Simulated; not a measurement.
# Se2La2Cu2, PBE: a self-consistent calculation at fixed positions

Program: an electronic-structure code (development build), plane waves with its own PAW datasets. The cell is a known structure type with other elements put in, at an estimated volume. It was generated, and needn't be a real material.

## Input

Lengths are in Å, energies in eV and positions fractional. Keys for the starting density, mixing and convergence are left out.

```yaml
crystal:
  lattice:
    - [4.118158, 0.0, 0.0]
    - [-2.059079, 3.566433, 0.0]
    - [0.0, 0.0, 9.398857]
  atoms:
    - { symbol: Se, position: [0.3333, 0.6667, 0.25] }
    - { symbol: Se, position: [0.6666, 0.3333, 0.75] }
    - { symbol: La, position: [0.0, 0.0, 0.0] }
    - { symbol: La, position: [0.0, 0.0, 0.5] }
    - { symbol: Cu, position: [0.3333, 0.6667, 0.75] }
    - { symbol: Cu, position: [0.6666, 0.3333, 0.25] }
kpoints:
  mp_grid: { grid: [5, 5, 2], shift: [0.0, 0.0, 0.5] }
magnetization:
  spin_polarized: false
scf:
  occupations: { method: fermi_dirac }
  lower_state_search: "off"
hamiltonian:
  pseudopotentials: { kind: paw }
  xc: pbe
basis:
  ecutwfc: 420
```

## Result

- Free energy: -36693.9116 eV per cell, -6115.6519 eV per atom (its zero depends on the PAW datasets)
- Energy extrapolated to zero smearing: -36693.8557 eV per cell
- Valence electrons: 92
- k-points at the start of the run: 9
- Spin: not polarised

Electrons near each atom are the smooth valence density's integral over a sphere (radii in Å: Se 1.40, La 1.40, Cu 1.40). The spheres may overlap, only waves up to 11 Å⁻¹ are summed, and the values aren't ionic charges.

| Atom | Electrons |
|---|---|
| Se 1 | 15.12 |
| Se 2 | 15.12 |
| La 3 | 8.19 |
| La 4 | 8.19 |
| Cu 5 | 18.68 |
| Cu 6 | 18.68 |

Long-wave Fourier components of the smooth valence density, as its integral over the cell times exp(-iG·r), in electrons:

| h k l | d, Å | Re | Im |
|---|---|---|---|
| 0 0 2 | 4.699 | -46.6 | 0.00 |
| 0 1 0 | 3.566 | -17.4 | 0.00 |
| 1 0 0 | 3.566 | -17.4 | -0.01 |
| 1 -1 0 | 3.566 | -17.4 | -0.01 |
| 0 1 1 | 3.334 | -6.36 | 0.00 |
| 0 1 -1 | 3.334 | 6.36 | 0.00 |
| 1 0 1 | 3.334 | 6.36 | 0.00 |
| 1 0 -1 | 3.334 | -6.36 | 0.00 |
| 1 -1 1 | 3.334 | -6.36 | 0.00 |
| 1 -1 -1 | 3.334 | 6.36 | 0.00 |
| 0 1 2 | 2.841 | 31.8 | 0.00 |
| 0 1 -2 | 2.841 | 31.8 | 0.00 |
| 1 0 2 | 2.841 | 31.8 | 0.01 |
| 1 0 -2 | 2.841 | 31.8 | 0.01 |

This state isn't known to be the ground state.
